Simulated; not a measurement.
# Sm2Nd4Os2, PBE +U: a self-consistent calculation at fixed positions

Program: an electronic-structure code (development build), plane waves with its own PAW datasets. The cell is a known structure type with other elements put in, at an estimated volume. It was generated, and needn't be a real material.

## Input

Lengths are in Å, energies in eV and positions fractional. Keys for the starting density, mixing and convergence are left out.

```yaml
crystal:
  lattice:
    - [4.48077016, 0.0, 0.0]
    - [2.24038557, -5.16142647, 0.0]
    - [0.0, 0.0, -8.06252259]
  atoms:
    - { symbol: Sm, position: [0.06674, 0.86652, 0.75], spin: 5.0 }
    - { symbol: Sm, position: [0.93326, 0.13348, 0.25], spin: 5.0 }
    - { symbol: Nd, position: [0.35494, 0.29012, 0.94915], spin: 3.0 }
    - { symbol: Nd, position: [0.64506, 0.70988, 0.44915], spin: 3.0 }
    - { symbol: Nd, position: [0.64506, 0.70988, 0.05085], spin: 3.0 }
    - { symbol: Nd, position: [0.35494, 0.29012, 0.55085], spin: 3.0 }
    - { symbol: Os, position: [0.7854, 0.4292, 0.75], spin: 2.0 }
    - { symbol: Os, position: [0.2146, 0.5708, 0.25], spin: 2.0 }
kpoints:
  mp_grid: { grid: [5, 4, 3], shift: [0.5, 0.5, 0.5] }
magnetization:
  spin_polarized: true
scf:
  occupations: { method: fermi_dirac }
hamiltonian:
  pseudopotentials: { kind: paw }
  xc: pbe
  hubbard:
    projectors: all-electron-ortho-atomic
    sites:
      - { species: Nd, l: f, u_eff: 4.56 }
      - { species: Sm, l: f, u_eff: 3.76 }
basis:
  ecutwfc: 420
```

## Result

- Free energy: -68575.9223 eV per cell, -8571.9903 eV per atom (its zero depends on the PAW datasets)
- Energy extrapolated to zero smearing: -68575.7831 eV per cell
- Valence electrons: 120
- k-points at the start of the run: 30 (the crystal's symmetry wasn't imposed)
- Spin: collinear
- Total spin moment of the cell: about 26.3 μB

Electrons near each atom are the smooth valence density's integral over a sphere (radii in Å: Sm 1.40, Nd 1.40, Os 1.40). The spheres may overlap, only waves up to 11 Å⁻¹ are summed, and the values aren't ionic charges. The spin moments are the program's own, from other spheres that don't overlap.

| Atom | Electrons | Spin moment, μB |
|---|---|---|
| Sm 1 | 13.99 | 5.80 |
| Sm 2 | 13.99 | 5.80 |
| Nd 3 | 11.87 | 3.16 |
| Nd 4 | 11.87 | 3.16 |
| Nd 5 | 11.87 | 3.16 |
| Nd 6 | 11.87 | 3.16 |
| Os 7 | 15.07 | -0.15 |
| Os 8 | 15.07 | -0.15 |

Long-wave Fourier components of the smooth valence density, as its integral over the cell times exp(-iG·r), in electrons:

| h k l | d, Å | Re | Im |
|---|---|---|---|
| 0 1 0 | 5.161 | -17.5 | 0.00 |
| 0 1 1 | 4.347 | 4.69 | 0.00 |
| 0 1 -1 | 4.347 | -4.69 | 0.00 |
| 1 1 0 | 4.110 | 3.68 | 0.00 |
| 1 0 0 | 4.110 | 3.68 | 0.00 |
| 0 0 2 | 4.031 | -17.1 | 0.00 |
| 1 1 1 | 3.662 | 4.76 | 0.00 |
| 1 1 -1 | 3.662 | -4.76 | 0.00 |
| 1 0 1 | 3.662 | -4.76 | 0.00 |
| 1 0 -1 | 3.662 | 4.76 | 0.00 |
| 0 1 2 | 3.177 | -0.57 | 0.00 |
| 0 1 -2 | 3.177 | -0.57 | 0.00 |
| 1 1 2 | 2.878 | -31.4 | 0.00 |
| 1 1 -2 | 2.878 | -31.4 | 0.00 |

This state isn't known to be the ground state. An open f shell has many self-consistent states, and a run often ends in a higher one.
